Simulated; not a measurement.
# CdTiO3, HSE06: a self-consistent calculation at fixed positions

Program: an electronic-structure code (development build), plane waves with its own PAW datasets. The cell matches entry 1010902 of the Crystallography Open Database, at 0.979 times its volume per atom.

## Input

Lengths are in Å, energies in eV and positions fractional. Keys for the starting density, mixing and convergence are left out.

```yaml
crystal:
  lattice:
    - [3.72300871, 0.0, 0.0]
    - [0.0, 3.72300871, 0.0]
    - [0.0, 0.0, 3.72300871]
  atoms:
    - { symbol: Cd, position: [0.0, 0.0, 0.0] }
    - { symbol: Ti, position: [0.5, 0.5, 0.5], spin: 1.0 }
    - { symbol: O, position: [0.0, 0.0, 0.5] }
    - { symbol: O, position: [0.5, 0.0, 0.0] }
    - { symbol: O, position: [0.0, 0.5, 0.0] }
kpoints:
  mp_grid: { grid: [3, 3, 3], shift: [0, 0, 0] }
magnetization:
  spin_polarized: true
scf:
  occupations: { method: fermi_dirac }
hamiltonian:
  pseudopotentials: { kind: paw }
  xc: hse06
basis:
  ecutwfc: 420
```

## Result

The hybrid ran on the mesh above. Its free energy and density were then corrected to a 5×5×5 mesh, by adding the change that a PBE run showed between the two meshes.

- Free energy: -12450.6532 eV per cell, -2490.1306 eV per atom (its zero depends on the PAW datasets)
- Valence electrons: 50
- k-points at the start of the run: 4
- Spin: collinear
- Total spin moment of the cell: about 1.8 μB

Electrons near each atom are the smooth valence density's integral over a sphere (radii in Å: Cd 1.40, Ti 1.40, O 0.95). The spheres may overlap, only waves up to 11 Å⁻¹ are summed, and the values aren't ionic charges. The spin moments are the program's own, from other spheres that don't overlap.

| Atom | Electrons | Spin moment, μB |
|---|---|---|
| Cd 1 | 20.98 | 0.02 |
| Ti 2 | 10.36 | 1.68 |
| O 3 | 5.85 | 0.03 |
| O 4 | 5.85 | 0.03 |
| O 5 | 5.85 | 0.03 |

Long-wave Fourier components of the smooth valence density, as the integral over the cell of the density times exp(-iG·r), in electrons:

| h k l | d, Å | Re | Im |
|---|---|---|---|
| 0 0 1 | 3.723 | 11.7 | 0.00 |
| 0 1 0 | 3.723 | 11.7 | 0.00 |
| 1 0 0 | 3.723 | 11.7 | 0.00 |
| 0 1 1 | 2.633 | 14.5 | 0.00 |
| 0 1 -1 | 2.633 | 14.5 | 0.00 |
| 1 0 1 | 2.633 | 14.5 | 0.00 |
| 1 0 -1 | 2.633 | 14.5 | 0.00 |
| 1 1 0 | 2.633 | 14.5 | 0.00 |
| 1 -1 0 | 2.633 | 14.5 | 0.00 |
| 1 1 1 | 2.150 | -5.31 | 0.00 |
| 1 1 -1 | 2.150 | -5.31 | 0.00 |
| 1 -1 1 | 2.150 | -5.31 | 0.00 |
| 1 -1 -1 | 2.150 | -5.31 | 0.00 |
| 0 0 2 | 1.861 | 21.3 | 0.00 |

This state isn't known to be the ground state. The atoms' spin moments are those before the correction to the finer mesh. A hybrid can settle in a wrong state on a partly filled d or f shell, so these values are doubtful.
